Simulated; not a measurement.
# Pd4Sb2, r2SCAN: a self-consistent calculation at fixed positions

Program: an electronic-structure code (development build), plane waves with its own PAW datasets. The cell is a known structure type with other elements put in, then strained and with its atoms displaced. It was generated, and needn't be a real material.

## Input

Lengths are in Å, energies in eV and positions fractional. Keys for the starting density, mixing and convergence are left out.

```yaml
crystal:
  lattice:
    - [2.183812, 3.764953, 0.027822]
    - [-2.175525, 3.760169, 0.004564]
    - [0.02834, 0.022784, 5.231099]
  atoms:
    - { symbol: Pd, position: [0.340606, 0.333561, 0.248108] }
    - { symbol: Pd, position: [0.671345, 0.658683, 0.737461] }
    - { symbol: Pd, position: [0.996363, 0.007874, 0.991389] }
    - { symbol: Pd, position: [0.999446, 0.012585, 0.501215] }
    - { symbol: Sb, position: [0.338057, 0.328611, 0.747739] }
    - { symbol: Sb, position: [0.645017, 0.672516, 0.26477] }
kpoints:
  mp_grid: { grid: [5, 5, 4], shift: [0.0, 0.0, 0.5] }
magnetization:
  spin_polarized: false
scf:
  occupations: { method: fermi_dirac, width: 0.1073 }
  lower_state_search: "off"
hamiltonian:
  pseudopotentials: { kind: paw }
  xc: r2scan
basis:
  ecutwfc: 500
```

## Result

- Free energy: -40941.0441 eV per cell, -6823.5073 eV per atom (its zero depends on the PAW datasets)
- Energy extrapolated to zero smearing: -40940.9989 eV per cell
- Valence electrons: 102
- k-points at the start of the run: 50
- Spin: not polarised

Electrons near each atom are the smooth valence density's integral over a sphere (radii in Å: Pd 1.40, Sb 1.40). The spheres may overlap, only waves up to 11 Å⁻¹ are summed, and the values aren't ionic charges.

| Atom | Electrons |
|---|---|
| Pd 1 | 17.93 |
| Pd 2 | 17.95 |
| Pd 3 | 17.65 |
| Pd 4 | 17.72 |
| Sb 5 | 13.56 |
| Sb 6 | 13.59 |

Long-wave Fourier components of the smooth valence density, as its integral over the cell times exp(-iG·r), in electrons:

| h k l | d, Å | Re | Im |
|---|---|---|---|
| 0 0 1 | 5.231 | -2.36 | 0.96 |
| 1 0 0 | 3.775 | 1.56 | 0.24 |
| 0 1 0 | 3.768 | 3.14 | -2.06 |
| 1 1 0 | 3.762 | 4.88 | -1.69 |
| 1 0 1 | 3.081 | -4.78 | 1.02 |
| 1 1 1 | 3.067 | 5.82 | 1.86 |
| 0 1 -1 | 3.065 | 5.25 | -1.38 |
| 0 1 1 | 3.050 | -3.43 | -1.00 |
| 1 1 -1 | 3.042 | -4.17 | 2.52 |
| 1 0 -1 | 3.042 | 6.61 | -3.55 |
| 0 0 2 | 2.615 | -15.4 | 0.30 |
| 1 -1 0 | 2.180 | 46.3 | 0.99 |
| 2 1 0 | 2.176 | 46.1 | -0.19 |
| 1 2 0 | 2.172 | 46.1 | -1.16 |

This state isn't known to be the ground state.
